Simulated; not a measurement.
# BaO2, r2SCAN0: a self-consistent calculation at fixed positions

Program: an electronic-structure code (development build), plane waves with its own PAW datasets. The cell matches entry 1010113 of the Crystallography Open Database, at 1.027 times its volume per atom.

## Input

Lengths are in Å, energies in eV and positions fractional. Keys for the starting density, mixing and convergence are left out.

```yaml
crystal:
  lattice:
    - [0.0, 3.813469, 0.0]
    - [3.813469, 0.0, 0.0]
    - [1.906734, 1.906734, -3.414971]
  atoms:
    - { symbol: Ba, position: [0.0, 0.0, 0.0] }
    - { symbol: O, position: [0.404, 0.404, 0.192] }
    - { symbol: O, position: [0.596, 0.596, 0.808] }
kpoints:
  mp_grid: { grid: [3, 3, 3], shift: [0, 0, 0] }
magnetization:
  spin_polarized: false
scf:
  occupations: { method: methfessel_paxton, width: 0.114 }
hamiltonian:
  pseudopotentials: { kind: paw }
  xc: r2scan0
basis:
  ecutwfc: 500
```

## Result

The hybrid ran on the mesh above. Its free energy and density were then corrected to a 5×5×5 mesh, by adding the change that an r2SCAN run showed between the two meshes.

- Free energy: -7101.5717 eV per cell, -2367.1906 eV per atom (its zero depends on the PAW datasets)
- Valence electrons: 22
- k-points at the start of the run: 6
- Spin: not polarised

Electrons near each atom are the smooth valence density's integral over a sphere (radii in Å: Ba 1.40, O 0.95). The spheres may overlap, only waves up to 11 Å⁻¹ are summed, and the values aren't ionic charges.

| Atom | Electrons |
|---|---|
| Ba 1 | 7.37 |
| O 2 | 6.00 |
| O 3 | 6.00 |

Long-wave Fourier components of the smooth valence density, as its integral over the cell times exp(-iG·r), in electrons:

| h k l | d, Å | Re | Im |
|---|---|---|---|
| 0 0 1 | 3.415 | 7.40 | 0.00 |
| 0 1 0 | 3.330 | -3.66 | 0.00 |
| 0 1 1 | 3.330 | -3.66 | 0.00 |
| 1 0 0 | 3.330 | -3.66 | 0.00 |
| 1 0 1 | 3.330 | -3.66 | 0.00 |
| 1 -1 0 | 2.696 | 10.9 | 0.00 |
| 1 1 1 | 2.696 | 10.9 | 0.00 |
| 1 1 2 | 2.116 | 3.44 | 0.00 |
| 1 -1 1 | 2.116 | 3.44 | 0.00 |
| 1 -1 -1 | 2.116 | 3.44 | 0.00 |
| 1 1 0 | 2.116 | 3.44 | 0.00 |
| 0 1 2 | 1.955 | 2.60 | 0.00 |
| 0 1 -1 | 1.955 | 2.60 | 0.00 |
| 1 0 2 | 1.955 | 2.60 | 0.00 |

This state isn't known to be the ground state.
